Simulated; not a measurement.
# Rh3Pa, PBEsol +U: a self-consistent calculation at fixed positions

Program: an electronic-structure code (development build), plane waves with its own PAW datasets. The cell matches entry 1523566 of the Crystallography Open Database, at 1.026 times its volume per atom.

## Input

Lengths are in Å, energies in eV and positions fractional. Keys for the starting density, mixing and convergence are left out.

```yaml
crystal:
  lattice:
    - [4.071966, 0.0, 0.0]
    - [0.0, 4.071966, 0.0]
    - [0.0, 0.0, 4.071966]
  atoms:
    - { symbol: Rh, position: [0.0, 0.5, 0.5] }
    - { symbol: Rh, position: [0.5, 0.0, 0.5] }
    - { symbol: Rh, position: [0.5, 0.5, 0.0] }
    - { symbol: Pa, position: [0.0, 0.0, 0.0] }
kpoints:
  mp_grid: { grid: [5, 5, 5], shift: [0.5, 0.5, 0.5] }
magnetization:
  spin_polarized: false
scf:
  occupations: { method: fermi_dirac }
  lower_state_search: "off"
hamiltonian:
  pseudopotentials: { kind: paw }
  xc: pbesol
  hubbard:
    projectors: all-electron-ortho-atomic
    sites: [{ species: Pa, l: f, u_eff: 4.08 }]
basis:
  ecutwfc: 420
```

## Result

- Free energy: -32483.9115 eV per cell, -8120.9779 eV per atom (its zero depends on the PAW datasets)
- Energy extrapolated to zero smearing: -32483.8500 eV per cell
- Valence electrons: 64
- k-points at the start of the run: 10
- Spin: not polarised

Electrons near each atom are the smooth valence density's integral over a sphere (radii in Å: Rh 1.40, Pa 1.40). The spheres may overlap, only waves up to 11 Å⁻¹ are summed, and the values aren't ionic charges.

| Atom | Electrons |
|---|---|
| Rh 1 | 16.37 |
| Rh 2 | 16.37 |
| Rh 3 | 16.37 |
| Pa 4 | 9.79 |

Eigenvalues of the Hubbard occupation matrices (for one spin):

- Pa 4 5f: 0.07 0.07 0.07 0.08 0.11 0.11 0.11

Long-wave Fourier components of the smooth valence density, as its integral over the cell times exp(-iG·r), in electrons:

| h k l | d, Å | Re | Im |
|---|---|---|---|
| 0 0 1 | 4.072 | -5.95 | 0.00 |
| 0 1 0 | 4.072 | -5.95 | 0.00 |
| 1 0 0 | 4.072 | -5.95 | 0.00 |
| 0 1 1 | 2.879 | -6.12 | 0.00 |
| 0 1 -1 | 2.879 | -6.12 | 0.00 |
| 1 0 1 | 2.879 | -6.12 | 0.00 |
| 1 0 -1 | 2.879 | -6.12 | 0.00 |
| 1 1 0 | 2.879 | -6.12 | 0.00 |
| 1 -1 0 | 2.879 | -6.12 | 0.00 |
| 1 1 1 | 2.351 | 27.5 | 0.00 |
| 1 1 -1 | 2.351 | 27.5 | 0.00 |
| 1 -1 1 | 2.351 | 27.5 | 0.00 |
| 1 -1 -1 | 2.351 | 27.5 | 0.00 |
| 0 0 2 | 2.036 | 22.1 | 0.00 |

This state isn't known to be the ground state.
